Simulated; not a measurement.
# Mg4Sn2, PBE: a self-consistent calculation at fixed positions

Program: an electronic-structure code (development build), plane waves with its own PAW datasets. The cell is a crystal's, with a point defect. It was generated, and needn't be a real material.

## Input

Lengths are in Å, energies in eV and positions fractional. Keys for the starting density, mixing and convergence are left out.

```yaml
crystal:
  lattice:
    - [-3.351046, 0.000666, 3.346797]
    - [3.319321, -0.010309, 3.315072]
    - [-0.010975, 6.693357, -0.009643]
  atoms:
    - { symbol: Mg, position: [0.99457, 0.996501, 0.002409] }
    - { symbol: Sn, position: [0.493686, 0.454051, 0.473827] }
    - { symbol: Mg, position: [0.039133, 0.515281, 0.226327] }
    - { symbol: Mg, position: [0.486571, 0.966601, 0.764001] }
    - { symbol: Sn, position: [0.977313, 0.49884, 0.779559] }
    - { symbol: Mg, position: [0.481738, 0.0062, 0.239142] }
kpoints:
  mp_grid: { grid: [4, 4, 3], shift: [0.5, 0.5, 0.5] }
magnetization:
  spin_polarized: false
scf:
  occupations: { method: fermi_dirac }
  lower_state_search: "off"
hamiltonian:
  pseudopotentials: { kind: paw }
  xc: pbe
basis:
  ecutwfc: 420
```

## Result

- Free energy: -19742.7635 eV per cell, -3290.4606 eV per atom (its zero depends on the PAW datasets)
- Energy extrapolated to zero smearing: -19742.7356 eV per cell
- Valence electrons: 68
- k-points at the start of the run: 24
- Spin: not polarised

Electrons near each atom are the smooth valence density's integral over a sphere (radii in Å: Mg 1.40, Sn 1.40). The spheres may overlap, only waves up to 11 Å⁻¹ are summed, and the values aren't ionic charges.

| Atom | Electrons |
|---|---|
| Mg 1 | 9.18 |
| Sn 2 | 12.38 |
| Mg 3 | 8.97 |
| Mg 4 | 8.84 |
| Sn 5 | 12.25 |
| Mg 6 | 8.99 |

Long-wave Fourier components of the smooth valence density, as its integral over the cell times exp(-iG·r), in electrons:

| h k l | d, Å | Re | Im |
|---|---|---|---|
| 0 0 1 | 6.693 | 2.00 | 0.90 |
| 1 0 0 | 4.736 | -0.24 | -2.32 |
| 0 1 0 | 4.691 | -4.71 | -0.79 |
| 1 0 1 | 3.867 | 15.7 | 4.10 |
| 1 0 -1 | 3.866 | 22.9 | -3.08 |
| 0 1 -1 | 3.849 | 17.0 | 3.89 |
| 0 1 1 | 3.834 | 13.8 | 2.47 |
| 0 0 2 | 3.347 | -14.0 | 4.06 |
| 1 -1 0 | 3.335 | -14.6 | -2.42 |
| 1 1 0 | 3.331 | -14.3 | 1.76 |
| 1 -1 1 | 2.989 | -4.53 | -0.41 |
| 1 1 -1 | 2.986 | -9.56 | 0.07 |
| 1 -1 -1 | 2.981 | -4.16 | 4.40 |
| 1 1 1 | 2.978 | 1.37 | -4.68 |

This state isn't known to be the ground state.
